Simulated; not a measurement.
# Se2CeRb, r2SCAN: a self-consistent calculation at fixed positions

Program: an electronic-structure code (development build), plane waves with its own PAW datasets. The cell is strained, with displaced atoms. It was generated, and needn't be a real material.

## Input

Lengths are in Å, energies in eV and positions fractional. Keys for the starting density, mixing and convergence are left out.

```yaml
crystal:
  lattice:
    - [2.223418, 3.829692, 0.016025]
    - [-2.247005, 3.84331, -0.003525]
    - [-2.204005, 1.29861, 7.974571]
  atoms:
    - { symbol: Se, position: [0.225476, 0.533061, 0.705606] }
    - { symbol: Se, position: [0.761883, 0.475041, 0.298741] }
    - { symbol: Ce, position: [0.503062, 0.990882, 0.498247] }
    - { symbol: Rb, position: [9.8e-05, 0.02273, 0.992926] }
kpoints:
  mp_grid: { grid: [5, 5, 3], shift: [0.0, 0.5, 0.5] }
magnetization:
  spin_polarized: false
scf:
  occupations: { method: fermi_dirac }
  lower_state_search: standard
hamiltonian:
  pseudopotentials: { kind: paw }
  xc: r2scan
basis:
  ecutwfc: 500
```

## Result

- Free energy: -20831.5702 eV per cell, -5207.8925 eV per atom (its zero depends on the PAW datasets)
- Energy extrapolated to zero smearing: -20831.4353 eV per cell
- Valence electrons: 53
- k-points at the start of the run: 38
- Spin: not polarised

Electrons near each atom are the smooth valence density's integral over a sphere (radii in Å: Se 1.40, Ce 1.40, Rb 1.40). The spheres may overlap, only waves up to 11 Å⁻¹ are summed, and the values aren't ionic charges.

| Atom | Electrons |
|---|---|
| Se 1 | 15.11 |
| Se 2 | 15.11 |
| Ce 3 | 9.21 |
| Rb 4 | 7.47 |

Long-wave Fourier components of the smooth valence density, as its integral over the cell times exp(-iG·r), in electrons:

| h k l | d, Å | Re | Im |
|---|---|---|---|
| 0 0 1 | 7.982 | -11.1 | 0.36 |
| 0 0 2 | 3.991 | -9.23 | 1.22 |
| 0 1 1 | 3.820 | 1.88 | -1.08 |
| 1 0 0 | 3.809 | 1.99 | 0.23 |
| 1 1 0 | 3.786 | 0.79 | -0.97 |
| 0 1 0 | 3.691 | -13.1 | 0.23 |
| 1 0 -1 | 3.657 | -13.0 | -1.72 |
| 1 1 1 | 3.657 | -12.8 | -0.23 |
| 1 0 1 | 3.253 | 31.0 | 0.71 |
| 0 1 2 | 3.243 | 30.9 | -0.97 |
| 1 1 -1 | 3.225 | 31.1 | -0.11 |
| 0 1 -1 | 3.020 | 9.57 | -1.12 |
| 1 1 2 | 2.999 | 10.4 | -0.66 |
| 1 0 -2 | 2.988 | 9.48 | 0.49 |

This state isn't known to be the ground state.
